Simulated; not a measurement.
# Ce2Rh2Si4, r2SCAN: a self-consistent calculation at fixed positions

Program: an electronic-structure code (development build), plane waves with its own PAW datasets. The cell is a known structure type with other elements put in, at an estimated volume. It was generated, and needn't be a real material.

## Input

Lengths are in Å, energies in eV and positions fractional. Keys for the starting density, mixing and convergence are left out.

```yaml
crystal:
  lattice:
    - [4.261099, 0.0, 0.0]
    - [2.13055, -8.30656, 0.0]
    - [0.0, 0.0, -4.211413]
  atoms:
    - { symbol: Ce, position: [0.107, 0.786, 0.75] }
    - { symbol: Ce, position: [0.893, 0.214, 0.25] }
    - { symbol: Rh, position: [0.316, 0.368, 0.75] }
    - { symbol: Rh, position: [0.684, 0.632, 0.25] }
    - { symbol: Si, position: [0.749, 0.502, 0.75] }
    - { symbol: Si, position: [0.251, 0.498, 0.25] }
    - { symbol: Si, position: [0.457, 0.086, 0.75] }
    - { symbol: Si, position: [0.543, 0.914, 0.25] }
kpoints:
  mp_grid: { grid: [4, 2, 4], shift: [0.0, 0.5, 0.5] }
magnetization:
  spin_polarized: false
scf:
  occupations: { method: fermi_dirac }
  lower_state_search: standard
hamiltonian:
  pseudopotentials: { kind: paw }
  xc: r2scan
basis:
  ecutwfc: 500
```

## Result

- Free energy: -28573.8642 eV per cell, -3571.7330 eV per atom (its zero depends on the PAW datasets)
- Energy extrapolated to zero smearing: -28573.7148 eV per cell
- Valence electrons: 74
- k-points at the start of the run: 8
- Spin: not polarised

Electrons near each atom are the smooth valence density's integral over a sphere (radii in Å: Ce 1.40, Rh 1.40, Si 1.40). The spheres may overlap, only waves up to 11 Å⁻¹ are summed, and the values aren't ionic charges.

| Atom | Electrons |
|---|---|
| Ce 1 | 9.27 |
| Ce 2 | 9.27 |
| Rh 3 | 16.77 |
| Rh 4 | 16.77 |
| Si 5 | 3.82 |
| Si 6 | 3.82 |
| Si 7 | 3.47 |
| Si 8 | 3.47 |

Long-wave Fourier components of the smooth valence density, as its integral over the cell times exp(-iG·r), in electrons:

| h k l | d, Å | Re | Im |
|---|---|---|---|
| 0 1 0 | 8.307 | -17.8 | 0.00 |
| 0 2 0 | 4.153 | -8.86 | 0.00 |
| 1 0 0 | 4.128 | -3.79 | 0.00 |
| 1 1 0 | 4.128 | -3.79 | 0.00 |
| 0 1 1 | 3.756 | 8.28 | 0.00 |
| 0 1 -1 | 3.756 | -8.28 | 0.00 |
| 1 2 0 | 3.377 | 15.7 | 0.00 |
| 1 -1 0 | 3.377 | 15.7 | 0.00 |
| 0 2 1 | 2.957 | -23.0 | 0.00 |
| 0 2 -1 | 2.957 | 23.0 | 0.00 |
| 1 0 1 | 2.948 | 23.3 | 0.00 |
| 1 0 -1 | 2.948 | -23.3 | 0.00 |
| 1 1 1 | 2.948 | -23.3 | 0.00 |
| 1 1 -1 | 2.948 | 23.3 | 0.00 |

This state isn't known to be the ground state.
